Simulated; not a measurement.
# Hf7N4Br2, PBE: a self-consistent calculation at fixed positions

Program: an electronic-structure code (development build), plane waves with its own PAW datasets. The system is an isolated atom, molecule or cluster in a periodic box.

## Input

Lengths are in Å, energies in eV and positions fractional. Keys for the starting density, mixing and convergence are left out.

```yaml
crystal:
  lattice:
    - [14.654244, 0.0, 0.0]
    - [0.0, 14.276685, 0.0]
    - [0.0, 0.0, 13.053152]
  atoms:
    - { symbol: Hf, position: [0.515668201, 0.693870053, 0.397777443] }
    - { symbol: "N", position: [0.455079841, 0.574290666, 0.334824945] }
    - { symbol: Hf, position: [0.306925597, 0.560088062, 0.359380349] }
    - { symbol: Hf, position: [0.701757329, 0.603232426, 0.48709699] }
    - { symbol: "N", position: [0.561021616, 0.60219747, 0.518107069] }
    - { symbol: Hf, position: [0.557514801, 0.543214066, 0.665175055] }
    - { symbol: Br, position: [0.676866714, 0.445483585, 0.38324591] }
    - { symbol: "N", position: [0.507270037, 0.421973726, 0.600697406] }
    - { symbol: Hf, position: [0.500724998, 0.471867321, 0.439141693] }
    - { symbol: "N", position: [0.355421011, 0.452595858, 0.479102084] }
    - { symbol: Hf, position: [0.359925988, 0.408455887, 0.624172215] }
    - { symbol: Br, position: [0.472721338, 0.306129947, 0.348925888] }
    - { symbol: Hf, position: [0.298242671, 0.333123545, 0.396955345] }
kpoints:
  mp_grid: { grid: [1, 1, 1], shift: [0.0, 0.0, 0.0] }
magnetization:
  spin_polarized: false
scf:
  occupations: { method: fermi_dirac }
  lower_state_search: "off"
hamiltonian:
  pseudopotentials: { kind: paw }
  xc: pbe
basis:
  ecutwfc: 420
```

## Result

- Free energy: -117145.2514 eV per cell, -9011.1732 eV per atom (its zero depends on the PAW datasets)
- Energy extrapolated to zero smearing: -117144.9284 eV per cell
- Valence electrons: 216
- k-points at the start of the run: 1
- Spin: not polarised

Electrons near each atom are the smooth valence density's integral over a sphere (radii in Å: Hf 1.40, N 1.02, Br 1.40). The spheres may overlap, only waves up to 11 Å⁻¹ are summed, and the values aren't ionic charges.

| Atom | Electrons |
|---|---|
| Hf 1 | 23.93 |
| N 2 | 4.86 |
| Hf 3 | 23.74 |
| Hf 4 | 23.86 |
| N 5 | 4.98 |
| Hf 6 | 24.00 |
| Br 7 | 6.13 |
| N 8 | 4.83 |
| Hf 9 | 24.13 |
| N 10 | 4.99 |
| Hf 11 | 23.98 |
| Br 12 | 6.14 |
| Hf 13 | 23.79 |

Long-wave Fourier components of the smooth valence density, as its integral over the cell times exp(-iG·r), in electrons:

| h k l | d, Å | Re | Im |
|---|---|---|---|
| 1 0 0 | 14.654 | -142 | -30.1 |
| 0 1 0 | 14.277 | -162 | 7.83 |
| 0 0 1 | 13.053 | -161 | -33.1 |
| 1 1 0 | 10.226 | 64.5 | 7.03 |
| 1 -1 0 | 10.226 | 148 | 31.7 |
| 1 0 1 | 9.747 | 82.1 | 28.8 |
| 1 0 -1 | 9.747 | 126 | 3.04 |
| 0 1 1 | 9.633 | 128 | 5.77 |
| 0 1 -1 | 9.633 | 112 | -20.7 |
| 1 1 1 | 8.050 | -35.3 | -0.83 |
| 1 1 -1 | 8.050 | -49.0 | 1.38 |
| 1 -1 1 | 8.050 | -88.3 | -16.4 |
| 1 -1 -1 | 8.050 | -138 | -21.4 |
| 2 0 0 | 7.327 | 16.4 | 19.1 |

This state isn't known to be the ground state.
